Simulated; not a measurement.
# F6MnNb, r2SCAN: a self-consistent calculation at fixed positions

Program: an electronic-structure code (development build), plane waves with its own PAW datasets. The cell is a known structure type with other elements put in, at an estimated volume. It was generated, and needn't be a real material.

## Input

Lengths are in Å, energies in eV and positions fractional. Keys for the starting density, mixing and convergence are left out.

```yaml
crystal:
  lattice:
    - [5.48345319, 0.0, 0.0]
    - [-2.7417271, 4.74881569, 0.0]
    - [-2.7417271, 1.58293856, 4.7454978]
  atoms:
    - { symbol: F, position: [0.3454, 0.2543, 0.2598], spin: 0.0 }
    - { symbol: F, position: [0.7457, 0.8313, 0.2598], spin: 0.0 }
    - { symbol: F, position: [0.1687, 0.6546, 0.2598], spin: 0.0 }
    - { symbol: F, position: [0.6546, 0.7457, 0.7402], spin: 0.0 }
    - { symbol: F, position: [0.2543, 0.1687, 0.7402], spin: 0.0 }
    - { symbol: F, position: [0.8313, 0.3454, 0.7402], spin: 0.0 }
    - { symbol: Mn, position: [0.0, 0.0, 0.0], spin: 4.5 }
    - { symbol: Nb, position: [0.5, 0.5, 0.5], spin: -1.0 }
kpoints:
  mp_grid: { grid: [4, 4, 4], shift: [0.0, 0.0, 0.5] }
magnetization:
  spin_polarized: true
scf:
  occupations: { method: fermi_dirac }
hamiltonian:
  pseudopotentials: { kind: paw }
  xc: r2scan
basis:
  ecutwfc: 500
```

## Result

- Free energy: -13333.7005 eV per cell, -1666.7126 eV per atom (its zero depends on the PAW datasets)
- Energy extrapolated to zero smearing: -13333.6792 eV per cell
- Valence electrons: 70
- k-points at the start of the run: 32 (the crystal's symmetry wasn't imposed)
- Spin: collinear
- Total spin moment of the cell: about 4.0 μB

Electrons near each atom are the smooth valence density's integral over a sphere (radii in Å: F 0.96, Mn 1.40, Nb 1.40). The spheres may overlap, only waves up to 11 Å⁻¹ are summed, and the values aren't ionic charges. The spin moments are the program's own, from other spheres that don't overlap.

| Atom | Electrons | Spin moment, μB |
|---|---|---|
| F 1 | 6.77 | 0.02 |
| F 2 | 6.77 | 0.02 |
| F 3 | 6.78 | 0.00 |
| F 4 | 6.77 | 0.02 |
| F 5 | 6.77 | 0.02 |
| F 6 | 6.78 | 0.00 |
| Mn 7 | 14.11 | 4.22 |
| Nb 8 | 11.75 | -0.47 |

Long-wave Fourier components of the smooth valence density, as the integral over the cell of the density times exp(-iG·r), in electrons:

| h k l | d, Å | Re | Im |
|---|---|---|---|
| 0 0 1 | 4.745 | 0.69 | 0.00 |
| 0 1 0 | 4.505 | 1.88 | 0.00 |
| 1 -1 -1 | 4.505 | 1.84 | 0.00 |
| 1 0 0 | 4.505 | 1.90 | 0.00 |
| 0 1 1 | 3.950 | 28.6 | 0.00 |
| 1 -1 0 | 3.950 | 28.5 | 0.00 |
| 1 0 -1 | 3.950 | 28.6 | 0.00 |
| 0 1 -1 | 2.848 | 8.87 | 0.00 |
| 1 -1 -2 | 2.848 | 9.04 | 0.00 |
| 1 0 1 | 2.848 | 8.83 | 0.00 |
| 1 -2 -1 | 2.742 | 2.71 | 0.00 |
| 1 1 0 | 2.742 | 2.64 | 0.00 |
| 2 -1 -1 | 2.742 | 2.72 | 0.00 |
| 0 1 2 | 2.442 | 3.97 | 0.00 |

This state isn't known to be the ground state.
